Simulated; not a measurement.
# F12Rb4Co2Si, PBE: a self-consistent calculation at fixed positions

Program: an electronic-structure code (development build), plane waves with its own PAW datasets. The cell is a crystal's, with a point defect. It was generated, and needn't be a real material.

## Input

Lengths are in Å, energies in eV and positions fractional. Keys for the starting density, mixing and convergence are left out.

```yaml
crystal:
  lattice:
    - [-4.318569, 8.87427, 4.229531]
    - [4.454236, -0.00312, 4.371437]
    - [4.344836, 4.397128, 0.10628]
  atoms:
    - { symbol: F, position: [0.399364, 0.592887, 0.197326] }
    - { symbol: F, position: [0.908227, 0.10099, 0.189669] }
    - { symbol: F, position: [0.098307, 0.902646, 0.202162] }
    - { symbol: F, position: [0.595672, 0.399175, 0.198288] }
    - { symbol: F, position: [0.094103, 0.898153, 0.80503] }
    - { symbol: F, position: [0.594928, 0.400049, 0.808105] }
    - { symbol: F, position: [0.408181, 0.605375, 0.797227] }
    - { symbol: F, position: [0.899698, 0.09509, 0.816705] }
    - { symbol: F, position: [0.095789, 0.293816, 0.803846] }
    - { symbol: F, position: [0.599575, 0.792284, 0.801674] }
    - { symbol: F, position: [0.405725, 0.205945, 0.190671] }
    - { symbol: F, position: [0.901471, 0.711407, 0.194459] }
    - { symbol: Rb, position: [0.124149, 0.371318, 0.251839] }
    - { symbol: Rb, position: [0.624208, 0.874995, 0.253311] }
    - { symbol: Rb, position: [0.377056, 0.115016, 0.747257] }
    - { symbol: Rb, position: [0.878316, 0.625556, 0.7455] }
    - { symbol: Co, position: [0.998932, 0.996053, 0.006605] }
    - { symbol: Co, position: [0.497675, 0.499104, 0.998582] }
    - { symbol: Si, position: [0.767934, 0.331894, 0.472634] }
kpoints:
  mp_grid: { grid: [2, 4, 4], shift: [0.0, 0.5, 0.0] }
magnetization:
  spin_polarized: false
scf:
  occupations: { method: fermi_dirac }
  lower_state_search: "off"
hamiltonian:
  pseudopotentials: { kind: paw }
  xc: pbe
basis:
  ecutwfc: 420
```

## Result

- Free energy: -33660.7270 eV per cell, -1771.6172 eV per atom (its zero depends on the PAW datasets)
- Energy extrapolated to zero smearing: -33660.5925 eV per cell
- Valence electrons: 158
- k-points at the start of the run: 16
- Spin: not polarised

Electrons near each atom are the smooth valence density's integral over a sphere (radii in Å: F 0.96, Rb 1.40, Co 1.39, Si 1.40). The spheres may overlap, only waves up to 11 Å⁻¹ are summed, and the values aren't ionic charges.

| Atom | Electrons |
|---|---|
| F 1 | 6.77 |
| F 2 | 6.82 |
| F 3 | 6.75 |
| F 4 | 6.75 |
| F 5 | 6.76 |
| F 6 | 6.78 |
| F 7 | 6.79 |
| F 8 | 6.77 |
| F 9 | 6.77 |
| F 10 | 6.79 |
| F 11 | 6.81 |
| F 12 | 6.83 |
| Rb 13 | 7.45 |
| Rb 14 | 7.46 |
| Rb 15 | 7.45 |
| Rb 16 | 7.46 |
| Co 17 | 21.00 |
| Co 18 | 20.96 |
| Si 19 | 2.46 |

Long-wave Fourier components of the smooth valence density, as its integral over the cell times exp(-iG·r), in electrons:

| h k l | d, Å | Re | Im |
|---|---|---|---|
| 1 0 0 | 9.973 | 0.35 | 3.20 |
| 0 1 1 | 5.309 | 0.24 | 0.73 |
| 1 0 1 | 5.260 | 0.17 | -2.78 |
| 0 1 0 | 5.236 | -0.41 | -1.43 |
| 1 -1 0 | 5.099 | 53.4 | -0.96 |
| 1 1 1 | 5.095 | 54.5 | 1.09 |
| 2 0 0 | 4.987 | 55.3 | 0.96 |
| 0 0 1 | 4.929 | 53.0 | -0.88 |
| 2 0 1 | 4.418 | 37.5 | 1.23 |
| 1 -1 -1 | 4.363 | 37.7 | 1.85 |
| 1 1 0 | 4.280 | 37.3 | -0.29 |
| 2 -1 0 | 4.063 | 0.85 | -1.18 |
| 2 1 1 | 4.027 | -2.40 | -2.52 |
| 1 0 -1 | 3.884 | 0.55 | -0.13 |

This state isn't known to be the ground state.
